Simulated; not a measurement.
# Hg2Sm2Cs2Se5Tl, PBE: a self-consistent calculation at fixed positions

Program: an electronic-structure code (development build), plane waves with its own PAW datasets. The cell is a crystal's, with a point defect. It was generated, and needn't be a real material.

## Input

Lengths are in Å, energies in eV and positions fractional. Keys for the starting density, mixing and convergence are left out.

```yaml
crystal:
  lattice:
    - [4.376126, 0.055194, -0.039867]
    - [2.08609, -7.939486, -0.026485]
    - [0.1034, -0.009197, -11.504363]
  atoms:
    - { symbol: Hg, position: [0.363235, 0.116638, 0.754079] }
    - { symbol: Hg, position: [0.530675, 0.903149, 0.249103] }
    - { symbol: Sm, position: [0.99988, 0.00084, 0.973452] }
    - { symbol: Sm, position: [0.930877, 0.02581, 0.547566] }
    - { symbol: Cs, position: [0.737542, 0.498458, 0.733161] }
    - { symbol: Cs, position: [0.343164, 0.489349, 0.275312] }
    - { symbol: Se, position: [0.404155, 0.246215, 0.93449] }
    - { symbol: Se, position: [0.591565, 0.699612, 0.425624] }
    - { symbol: Se, position: [0.605339, 0.765292, 0.044417] }
    - { symbol: Se, position: [0.391227, 0.230861, 0.568633] }
    - { symbol: Se, position: [0.152533, 0.838885, 0.785872] }
    - { symbol: Tl, position: [0.973401, 0.113193, 0.197385] }
kpoints:
  mp_grid: { grid: [4, 3, 2], shift: [0.0, 0.0, 0.0] }
magnetization:
  spin_polarized: false
scf:
  occupations: { method: fermi_dirac }
  lower_state_search: "off"
hamiltonian:
  pseudopotentials: { kind: paw }
  xc: pbe
basis:
  ecutwfc: 420
```

## Result

- Free energy: -94245.7732 eV per cell, -7853.8144 eV per atom (its zero depends on the PAW datasets)
- Energy extrapolated to zero smearing: -94244.9391 eV per cell
- Valence electrons: 183
- k-points at the start of the run: 14
- Spin: not polarised

Electrons near each atom are the smooth valence density's integral over a sphere (radii in Å: Hg 1.40, Sm 1.40, Cs 1.40, Se 1.40, Tl 1.40). The spheres may overlap, only waves up to 11 Å⁻¹ are summed, and the values aren't ionic charges.

| Atom | Electrons |
|---|---|
| Hg 1 | 18.90 |
| Hg 2 | 18.69 |
| Sm 3 | 13.87 |
| Sm 4 | 13.74 |
| Cs 5 | 6.70 |
| Cs 6 | 6.73 |
| Se 7 | 15.15 |
| Se 8 | 15.00 |
| Se 9 | 14.99 |
| Se 10 | 15.35 |
| Se 11 | 15.12 |
| Tl 12 | 11.39 |

Long-wave Fourier components of the smooth valence density, as its integral over the cell times exp(-iG·r), in electrons:

| h k l | d, Å | Re | Im |
|---|---|---|---|
| 0 0 1 | 11.503 | 7.64 | 11.9 |
| 0 1 0 | 7.965 | 58.2 | -0.13 |
| 0 1 1 | 6.554 | 37.2 | 10.4 |
| 0 1 -1 | 6.542 | -14.2 | -3.31 |
| 0 0 2 | 5.752 | -5.38 | 1.56 |
| 0 1 2 | 4.667 | -19.1 | -13.1 |
| 0 1 -2 | 4.659 | 6.48 | 5.50 |
| 1 0 0 | 4.246 | -32.7 | -12.9 |
| 1 1 0 | 4.191 | -13.1 | -12.3 |
| 1 0 1 | 4.006 | 32.8 | 5.80 |
| 0 2 0 | 3.983 | -14.9 | -9.89 |
| 1 0 -1 | 3.961 | -22.2 | -14.4 |
| 1 1 1 | 3.961 | -16.0 | 3.45 |
| 1 1 -1 | 3.916 | 18.4 | -5.18 |

This state isn't known to be the ground state.
